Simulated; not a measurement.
# Dy2Rh2, PBE +U: a self-consistent calculation at fixed positions

Program: an electronic-structure code (development build), plane waves with its own PAW datasets. The cell is a known structure type with other elements put in, at an estimated volume. It was generated, and needn't be a real material.

## Input

Lengths are in Å, energies in eV and positions fractional. Keys for the starting density, mixing and convergence are left out.

```yaml
crystal:
  lattice:
    - [6.68366072, 0.0, 0.0]
    - [0.0, 3.34183036, 0.0]
    - [0.0, 0.0, 3.34183036]
  atoms:
    - { symbol: Dy, position: [0.0, 0.0, 0.0], spin: -3.0 }
    - { symbol: Dy, position: [0.5, 0.0, 0.0], spin: -3.0 }
    - { symbol: Rh, position: [0.25, 0.5, 0.5], spin: -1.34 }
    - { symbol: Rh, position: [0.75, 0.5, 0.5], spin: 1.34 }
kpoints:
  mp_grid: { grid: [3, 5, 5], shift: [0.0, 0.5, 0.5] }
magnetization:
  spin_polarized: true
scf:
  occupations: { method: fermi_dirac, width: 0.08 }
hamiltonian:
  pseudopotentials: { kind: paw }
  xc: pbe
  hubbard:
    projectors: atomic
    sites:
      - { species: Dy, l: f, u_eff: 4.89 }
      - { species: Rh, l: d, u_eff: 3.52 }
basis:
  ecutwfc: 420
```

## Result

- Free energy: -34015.3671 eV per cell, -8503.8418 eV per atom (its zero depends on the PAW datasets)
- Energy extrapolated to zero smearing: -34015.3272 eV per cell
- Valence electrons: 74
- k-points at the start of the run: 38 (the crystal's symmetry wasn't imposed)
- Spin: collinear
- Total spin moment of the cell: about -10.5 μB

Electrons near each atom are the smooth valence density's integral over a sphere (radii in Å: Dy 1.40, Rh 1.40). The spheres may overlap, only waves up to 11 Å⁻¹ are summed, and the values aren't ionic charges. The spin moments are the program's own, from other spheres that don't overlap.

| Atom | Electrons | Spin moment, μB |
|---|---|---|
| Dy 1 | 17.92 | -5.06 |
| Dy 2 | 17.92 | -5.06 |
| Rh 3 | 16.44 | -0.06 |
| Rh 4 | 16.44 | -0.06 |

Long-wave Fourier components of the smooth valence density, as its integral over the cell times exp(-iG·r), in electrons:

| h k l | d, Å | Re | Im |
|---|---|---|---|
| 0 0 1 | 3.342 | 3.38 | 0.00 |
| 0 1 0 | 3.342 | 3.38 | 0.00 |
| 2 0 0 | 3.342 | 3.36 | 0.00 |
| 0 1 1 | 2.363 | 37.3 | 0.00 |
| 0 1 -1 | 2.363 | 37.3 | 0.00 |
| 2 0 1 | 2.363 | 37.3 | 0.00 |
| 2 0 -1 | 2.363 | 37.3 | 0.00 |
| 2 1 0 | 2.363 | 37.3 | 0.00 |
| 2 -1 0 | 2.363 | 37.3 | 0.00 |
| 2 1 1 | 1.929 | 3.75 | 0.00 |
| 2 1 -1 | 1.929 | 3.75 | 0.00 |
| 2 -1 1 | 1.929 | 3.75 | 0.00 |
| 2 -1 -1 | 1.929 | 3.75 | 0.00 |
| 0 0 2 | 1.671 | 22.7 | 0.00 |

This state isn't known to be the ground state. An open f shell has many self-consistent states, and a run often ends in a higher one.
